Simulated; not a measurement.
# Se2Lu2, RPBE with spin-orbit coupling: a self-consistent calculation at fixed positions

Program: an electronic-structure code (development build), plane waves with its own PAW datasets. The cell is strained, with displaced atoms. It was generated, and needn't be a real material.

## Input

Lengths are in Å, energies in eV and positions fractional. Keys for the starting density, mixing and convergence are left out.

```yaml
crystal:
  lattice:
    - [-2.603746, 5.512984, 2.544881]
    - [2.780284, 0.00158, 2.718259]
    - [2.832303, 2.89599, -0.050439]
  atoms:
    - { symbol: Se, position: [0.249089, 0.718679, 0.466619] }
    - { symbol: Se, position: [0.728804, 0.233252, 0.521602] }
    - { symbol: Lu, position: [0.028673, 0.075238, 0.958209] }
    - { symbol: Lu, position: [0.495092, 0.41769, 0.003703] }
kpoints:
  mp_grid: { grid: [3, 5, 6], shift: [0.0, 0.5, 0.5] }
magnetization:
  noncollinear: true
  spin_orbit: true
scf:
  occupations: { method: fermi_dirac }
hamiltonian:
  pseudopotentials: { kind: paw_fr }
  xc: rpbe
basis:
  ecutwfc: 420
```

## Result

- Free energy: -40478.5761 eV per cell, -10119.6440 eV per atom (its zero depends on the PAW datasets)
- Energy extrapolated to zero smearing: -40478.5443 eV per cell
- Valence electrons: 82
- k-points at the start of the run: 45
- Spin: spinor wavefunctions, with every site's spin moment under 0.01 μB

Electrons near each atom are the smooth valence density's integral over a sphere (radii in Å: Se 1.40, Lu 1.40). The spheres may overlap, only waves up to 11 Å⁻¹ are summed, and the values aren't ionic charges.

| Atom | Electrons |
|---|---|
| Se 1 | 15.52 |
| Se 2 | 15.30 |
| Lu 3 | 23.11 |
| Lu 4 | 23.12 |

Long-wave Fourier components of the smooth valence density, as its integral over the cell times exp(-iG·r), in electrons:

| h k l | d, Å | Re | Im |
|---|---|---|---|
| 1 0 0 | 6.138 | -2.20 | -4.86 |
| 1 0 1 | 3.474 | -2.67 | 1.09 |
| 0 1 1 | 3.372 | 6.80 | -11.6 |
| 0 1 0 | 3.316 | -0.69 | -17.5 |
| 0 0 1 | 3.278 | 12.8 | 3.45 |
| 1 -1 0 | 3.201 | 10.3 | -1.35 |
| 1 1 1 | 3.200 | 10.2 | -3.59 |
| 2 0 0 | 3.069 | 11.9 | -8.17 |
| 2 0 1 | 2.821 | 53.6 | 2.66 |
| 1 -1 -1 | 2.759 | 50.6 | -9.16 |
| 1 1 0 | 2.697 | 46.1 | 3.04 |
| 1 0 -1 | 2.529 | 3.06 | -7.28 |
| 2 -1 0 | 2.522 | 4.82 | 8.50 |
| 2 1 1 | 2.497 | -1.79 | -16.9 |

This state isn't known to be the ground state.
